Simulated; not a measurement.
# Mg8H4, r2SCAN: a self-consistent calculation at fixed positions

Program: an electronic-structure code (development build), plane waves with its own PAW datasets. The cell is a known structure type with other elements put in, then strained and with its atoms displaced. It was generated, and needn't be a real material.

## Input

Lengths are in Å, energies in eV and positions fractional. Keys for the starting density, mixing and convergence are left out.

```yaml
crystal:
  lattice:
    - [5.509229, 0.055359, -0.008603]
    - [-2.706672, 4.504731, -0.030961]
    - [-0.013898, -0.065775, 8.767988]
  atoms:
    - { symbol: Mg, position: [0.823858, 0.676292, 0.251457] }
    - { symbol: Mg, position: [0.155247, 0.843738, 0.749702] }
    - { symbol: Mg, position: [0.313977, 0.159144, 0.24721] }
    - { symbol: Mg, position: [0.161889, 0.312932, 0.753209] }
    - { symbol: Mg, position: [0.855576, 0.163111, 0.246467] }
    - { symbol: Mg, position: [0.673873, 0.831664, 0.746702] }
    - { symbol: Mg, position: [0.999518, 0.995729, 0.997339] }
    - { symbol: Mg, position: [0.997617, 0.000557, 0.496956] }
    - { symbol: H, position: [0.349494, 0.671759, 0.626682] }
    - { symbol: H, position: [0.665839, 0.33393, 0.118072] }
    - { symbol: H, position: [0.332425, 0.674571, 0.87209] }
    - { symbol: H, position: [0.669284, 0.336163, 0.367226] }
kpoints:
  mp_grid: { grid: [4, 4, 2], shift: [0.0, 0.0, 0.0] }
magnetization:
  spin_polarized: false
scf:
  occupations: { method: fermi_dirac, width: 0.0231 }
  lower_state_search: "off"
hamiltonian:
  pseudopotentials: { kind: paw }
  xc: r2scan
basis:
  ecutwfc: 500
```

## Result

- Free energy: -15466.1209 eV per cell, -1288.8434 eV per atom (its zero depends on the PAW datasets)
- Energy extrapolated to zero smearing: -15466.1168 eV per cell
- Valence electrons: 84
- k-points at the start of the run: 20
- Spin: not polarised

Electrons near each atom are the smooth valence density's integral over a sphere (radii in Å: Mg 1.40, H 0.66). The spheres may overlap, only waves up to 11 Å⁻¹ are summed, and the values aren't ionic charges.

| Atom | Electrons |
|---|---|
| Mg 1 | 9.30 |
| Mg 2 | 9.21 |
| Mg 3 | 9.17 |
| Mg 4 | 9.26 |
| Mg 5 | 9.21 |
| Mg 6 | 9.20 |
| Mg 7 | 9.18 |
| Mg 8 | 9.17 |
| H 9 | 0.68 |
| H 10 | 0.66 |
| H 11 | 0.68 |
| H 12 | 0.69 |

Long-wave Fourier components of the smooth valence density, as its integral over the cell times exp(-iG·r), in electrons:

| h k l | d, Å | Re | Im |
|---|---|---|---|
| 0 0 1 | 8.767 | 0.33 | 0.00 |
| 1 0 0 | 4.751 | 25.9 | -0.04 |
| 1 -1 0 | 4.665 | 28.1 | 0.23 |
| 0 1 0 | 4.531 | 25.4 | 0.05 |
| 0 0 2 | 4.384 | -32.9 | 0.04 |
| 1 0 -1 | 4.195 | -14.4 | 0.06 |
| 1 0 1 | 4.159 | 14.8 | -0.88 |
| 1 -1 1 | 4.127 | -13.5 | -0.80 |
| 1 -1 -1 | 4.109 | 13.3 | 0.17 |
| 0 1 -1 | 4.051 | 14.7 | -0.90 |
| 0 1 1 | 4.001 | -14.5 | -0.02 |
| 1 0 -2 | 3.239 | 4.42 | -0.49 |
| 1 0 2 | 3.205 | 5.24 | 1.21 |
| 1 -1 2 | 3.203 | 3.15 | 0.20 |

This state isn't known to be the ground state.
